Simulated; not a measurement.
# B2Se2Hf2, HSE06: a self-consistent calculation at fixed positions

Program: an electronic-structure code (development build), plane waves with its own PAW datasets. The cell is a known structure type with other elements put in, at an estimated volume. It was generated, and needn't be a real material.

## Input

Lengths are in Å, energies in eV and positions fractional. Keys for the starting density, mixing and convergence are left out.

```yaml
crystal:
  lattice:
    - [3.459654, 0.0, 0.0]
    - [0.0, 3.459654, 0.0]
    - [0.0, 0.0, 7.86285]
  atoms:
    - { symbol: B, position: [0.0, 0.0, 0.0] }
    - { symbol: B, position: [0.5, 0.5, 0.0] }
    - { symbol: Se, position: [0.0, 0.5, 0.615] }
    - { symbol: Se, position: [0.5, 0.0, 0.385] }
    - { symbol: Hf, position: [0.0, 0.5, 0.269] }
    - { symbol: Hf, position: [0.5, 0.0, 0.731] }
kpoints:
  mp_grid: { grid: [3, 3, 2], shift: [0, 0, 0] }
magnetization:
  spin_polarized: false
scf:
  occupations: { method: fermi_dirac, width: 0.0111 }
hamiltonian:
  pseudopotentials: { kind: paw }
  xc: hse06
basis:
  ecutwfc: 420
```

## Result

The hybrid ran on the mesh above. Its free energy and density were then corrected to a 5×5×3 mesh, by adding the change that a PBE run showed between the two meshes.

- Free energy: -42697.7306 eV per cell, -7116.2884 eV per atom (its zero depends on the PAW datasets)
- Valence electrons: 90
- k-points at the start of the run: 6
- Spin: not polarised

Electrons near each atom are the smooth valence density's integral over a sphere (radii in Å: B 1.15, Se 1.40, Hf 1.40). The spheres may overlap, only waves up to 11 Å⁻¹ are summed, and the values aren't ionic charges.

| Atom | Electrons |
|---|---|
| B 1 | 2.31 |
| B 2 | 2.31 |
| Se 3 | 15.52 |
| Se 4 | 15.52 |
| Hf 5 | 24.12 |
| Hf 6 | 24.12 |

Long-wave Fourier components of the smooth valence density, as its integral over the cell times exp(-iG·r), in electrons:

| h k l | d, Å | Re | Im |
|---|---|---|---|
| 0 0 1 | 7.863 | -22.8 | 0.00 |
| 0 0 2 | 3.931 | -32.3 | 0.00 |
| 0 1 1 | 3.167 | 0.00 | 20.7 |
| 0 1 -1 | 3.167 | 0.00 | -20.7 |
| 1 0 1 | 3.167 | 0.00 | -20.7 |
| 1 0 -1 | 3.167 | 0.00 | 20.7 |
| 0 0 3 | 2.621 | 23.9 | 0.00 |
| 0 1 2 | 2.597 | 0.00 | 12.1 |
| 0 1 -2 | 2.597 | 0.00 | -12.1 |
| 1 0 2 | 2.597 | 0.00 | -12.1 |
| 1 0 -2 | 2.597 | 0.00 | 12.1 |
| 1 1 0 | 2.446 | -46.8 | 0.00 |
| 1 -1 0 | 2.446 | -46.8 | 0.00 |
| 1 1 1 | 2.336 | 18.5 | 0.00 |

This state isn't known to be the ground state.
